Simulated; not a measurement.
# K2SnCl6, r2SCAN: a self-consistent calculation at fixed positions

Program: an electronic-structure code (development build), plane waves with its own PAW datasets. The cell is disordered. It was generated, and needn't be a real material.

## Input

Lengths are in Å, energies in eV and positions fractional. Keys for the starting density, mixing and convergence are left out.

```yaml
crystal:
  lattice:
    - [5.758123, -0.856133, 0.754367]
    - [1.753292, 7.025121, 1.027327]
    - [0.445751, 0.238567, 6.184627]
  atoms:
    - { symbol: K, position: [0.860081, 0.597212, 0.591325] }
    - { symbol: K, position: [0.670913, 0.128018, 0.526667] }
    - { symbol: Sn, position: [0.422237, 0.546869, 0.260741] }
    - { symbol: Cl, position: [0.08768, 0.702573, 0.990265] }
    - { symbol: Cl, position: [0.493881, 0.215325, 0.041349] }
    - { symbol: Cl, position: [0.123019, 0.097249, 0.781257] }
    - { symbol: Cl, position: [0.164353, 0.987325, 0.215224] }
    - { symbol: Cl, position: [0.66424, 0.859284, 0.018123] }
    - { symbol: Cl, position: [0.329266, 0.800285, 0.571795] }
kpoints:
  mp_grid: { grid: [3, 3, 3], shift: [0.0, 0.0, 0.0] }
magnetization:
  spin_polarized: false
scf:
  occupations: { method: fermi_dirac }
  lower_state_search: "off"
hamiltonian:
  pseudopotentials: { kind: paw }
  xc: r2scan
basis:
  ecutwfc: 500
```

## Result

- Free energy: -15630.7389 eV per cell, -1736.7488 eV per atom (its zero depends on the PAW datasets)
- Energy extrapolated to zero smearing: -15630.6392 eV per cell
- Valence electrons: 74
- k-points at the start of the run: 14
- Spin: not polarised

Electrons near each atom are the smooth valence density's integral over a sphere (radii in Å: K 1.40, Sn 1.40, Cl 1.28). The spheres may overlap, only waves up to 11 Å⁻¹ are summed, and the values aren't ionic charges.

| Atom | Electrons |
|---|---|
| K 1 | 7.79 |
| K 2 | 7.81 |
| Sn 3 | 11.89 |
| Cl 4 | 6.14 |
| Cl 5 | 6.16 |
| Cl 6 | 6.11 |
| Cl 7 | 6.07 |
| Cl 8 | 6.14 |
| Cl 9 | 6.14 |

Long-wave Fourier components of the smooth valence density, as the integral over the cell of the density times exp(-iG·r), in electrons:

| h k l | d, Å | Re | Im |
|---|---|---|---|
| 0 1 0 | 7.152 | 4.15 | 9.83 |
| 0 0 1 | 5.993 | 0.60 | -5.58 |
| 1 0 0 | 5.742 | -8.55 | -5.98 |
| 0 1 1 | 5.054 | 6.10 | 7.56 |
| 1 1 0 | 4.660 | 8.41 | 4.46 |
| 1 0 1 | 4.565 | -6.21 | 7.34 |
| 1 -1 0 | 4.315 | -0.11 | -5.29 |
| 1 1 1 | 4.247 | 0.79 | -5.47 |
| 0 1 -1 | 4.239 | 1.89 | -6.38 |
| 1 0 -1 | 3.824 | 6.66 | -16.9 |
| 0 2 0 | 3.576 | 3.06 | -17.2 |
| 1 -1 1 | 3.544 | 13.1 | -9.06 |
| 1 -1 -1 | 3.461 | 2.33 | 5.61 |
| 0 2 1 | 3.342 | -3.19 | -1.79 |

This state isn't known to be the ground state.
